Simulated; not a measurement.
# C4Cu2Rb2, PBE: a self-consistent calculation at fixed positions

Program: an electronic-structure code (development build), plane waves with its own PAW datasets. The cell is strained, with displaced atoms. It was generated, and needn't be a real material.

## Input

Lengths are in Å, energies in eV and positions fractional. Keys for the starting density, mixing and convergence are left out.

```yaml
crystal:
  lattice:
    - [4.502639, 0.017866, -4.993684]
    - [0.05513, 4.408305, 0.033803]
    - [4.424421, 0.092395, 4.922732]
  atoms:
    - { symbol: C, position: [0.315805, 0.005539, 0.668755] }
    - { symbol: C, position: [0.813383, 0.029269, 0.175351] }
    - { symbol: C, position: [0.194049, 0.988656, 0.817246] }
    - { symbol: C, position: [0.678135, 0.977172, 0.323183] }
    - { symbol: Cu, position: [0.006953, 0.02166, 0.980935] }
    - { symbol: Cu, position: [0.502412, 0.01936, 0.499388] }
    - { symbol: Rb, position: [0.996851, 0.479887, 0.477596] }
    - { symbol: Rb, position: [0.502907, 0.506196, 0.998812] }
kpoints:
  mp_grid: { grid: [3, 4, 3], shift: [0.0, 0.0, 0.5] }
magnetization:
  spin_polarized: false
scf:
  occupations: { method: fermi_dirac, width: 0.021 }
  lower_state_search: "off"
hamiltonian:
  pseudopotentials: { kind: paw }
  xc: pbe
basis:
  ecutwfc: 420
```

## Result

- Free energy: -20785.1719 eV per cell, -2598.1465 eV per atom (its zero depends on the PAW datasets)
- Energy extrapolated to zero smearing: -20785.1719 eV per cell
- Valence electrons: 72
- k-points at the start of the run: 19
- Spin: not polarised

Electrons near each atom are the smooth valence density's integral over a sphere (radii in Å: C 1.06, Cu 1.40, Rb 1.40). The spheres may overlap, only waves up to 11 Å⁻¹ are summed, and the values aren't ionic charges.

| Atom | Electrons |
|---|---|
| C 1 | 4.17 |
| C 2 | 3.88 |
| C 3 | 4.19 |
| C 4 | 4.04 |
| Cu 5 | 19.00 |
| Cu 6 | 19.25 |
| Rb 7 | 7.45 |
| Rb 8 | 7.43 |

Long-wave Fourier components of the smooth valence density, as its integral over the cell times exp(-iG·r), in electrons:

| h k l | d, Å | Re | Im |
|---|---|---|---|
| 1 0 0 | 6.687 | -0.41 | -0.36 |
| 0 0 1 | 6.580 | -0.31 | 1.08 |
| 1 0 -1 | 4.957 | 12.1 | -1.91 |
| 1 0 1 | 4.462 | 34.0 | 0.46 |
| 0 1 0 | 4.407 | 33.6 | -4.78 |
| 0 1 1 | 3.711 | -0.48 | 2.92 |
| 1 1 0 | 3.694 | -0.15 | -2.18 |
| 1 -1 0 | 3.666 | -0.46 | 0.53 |
| 0 1 -1 | 3.614 | -0.39 | -2.19 |
| 2 0 0 | 3.343 | 32.7 | -1.75 |
| 1 -1 -1 | 3.319 | 32.1 | 0.17 |
| 0 0 2 | 3.290 | 32.9 | 4.79 |
| 1 1 -1 | 3.269 | 33.0 | -6.64 |
| 1 1 1 | 3.175 | 48.2 | -1.62 |

This state isn't known to be the ground state.
